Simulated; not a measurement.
# TlW, a composed functional +U: a self-consistent calculation at fixed positions

Program: an electronic-structure code (development build), plane waves with its own PAW datasets. The cell is a known structure type with other elements put in, at an estimated volume. It was generated, and needn't be a real material.

## Input

Lengths are in Å, energies in eV and positions fractional. Keys for the starting density, mixing and convergence are left out.

```yaml
crystal:
  lattice:
    - [4.261281, 0.0, 0.0]
    - [0.0, 4.261281, 0.0]
    - [0.0, 0.0, 4.261281]
  atoms:
    - { symbol: Tl, position: [0.0, 0.0, 0.0] }
    - { symbol: W, position: [0.5, 0.5, 0.5] }
kpoints:
  mp_grid: { grid: [4, 4, 4], shift: [0.5, 0.5, 0.5] }
magnetization:
  spin_polarized: false
scf:
  occupations: { method: fermi_dirac }
  lower_state_search: "off"
hamiltonian:
  pseudopotentials: { kind: paw }
  xc: { exchange: pbe, correlation: pbe }
  hubbard: { projectors: atomic, sites: [{ species: W, l: d, u_eff: 1.94 }] }
basis:
  ecutwfc: 420
```

## Result

- Free energy: -21819.4998 eV per cell, -10909.7499 eV per atom (its zero depends on the PAW datasets)
- Energy extrapolated to zero smearing: -21819.3893 eV per cell
- Valence electrons: 27
- k-points at the start of the run: 4
- Spin: not polarised

Electrons near each atom are the smooth valence density's integral over a sphere (radii in Å: Tl 1.40, W 1.40). The spheres may overlap, only waves up to 11 Å⁻¹ are summed, and the values aren't ionic charges.

| Atom | Electrons |
|---|---|
| Tl 1 | 11.10 |
| W 2 | 11.68 |

Eigenvalues of the Hubbard occupation matrices (for one spin):

- W 2 5d: 0.41 0.41 0.41 0.69 0.69

Long-wave Fourier components of the smooth valence density, as its integral over the cell times exp(-iG·r), in electrons:

| h k l | d, Å | Re | Im |
|---|---|---|---|
| 0 0 1 | 4.261 | -0.56 | 0.00 |
| 0 1 0 | 4.261 | -0.56 | 0.00 |
| 1 0 0 | 4.261 | -0.56 | 0.00 |
| 0 1 1 | 3.013 | 14.1 | 0.00 |
| 0 1 -1 | 3.013 | 14.1 | 0.00 |
| 1 0 1 | 3.013 | 14.1 | 0.00 |
| 1 0 -1 | 3.013 | 14.1 | 0.00 |
| 1 1 0 | 3.013 | 14.1 | 0.00 |
| 1 -1 0 | 3.013 | 14.1 | 0.00 |
| 1 1 1 | 2.460 | -0.16 | 0.00 |
| 1 1 -1 | 2.460 | -0.16 | 0.00 |
| 1 -1 1 | 2.460 | -0.16 | 0.00 |
| 1 -1 -1 | 2.460 | -0.16 | 0.00 |
| 0 0 2 | 2.131 | 8.95 | 0.00 |

A later search on this cell and these settings reached a state 97 meV per atom lower, so the state above isn't the ground state.
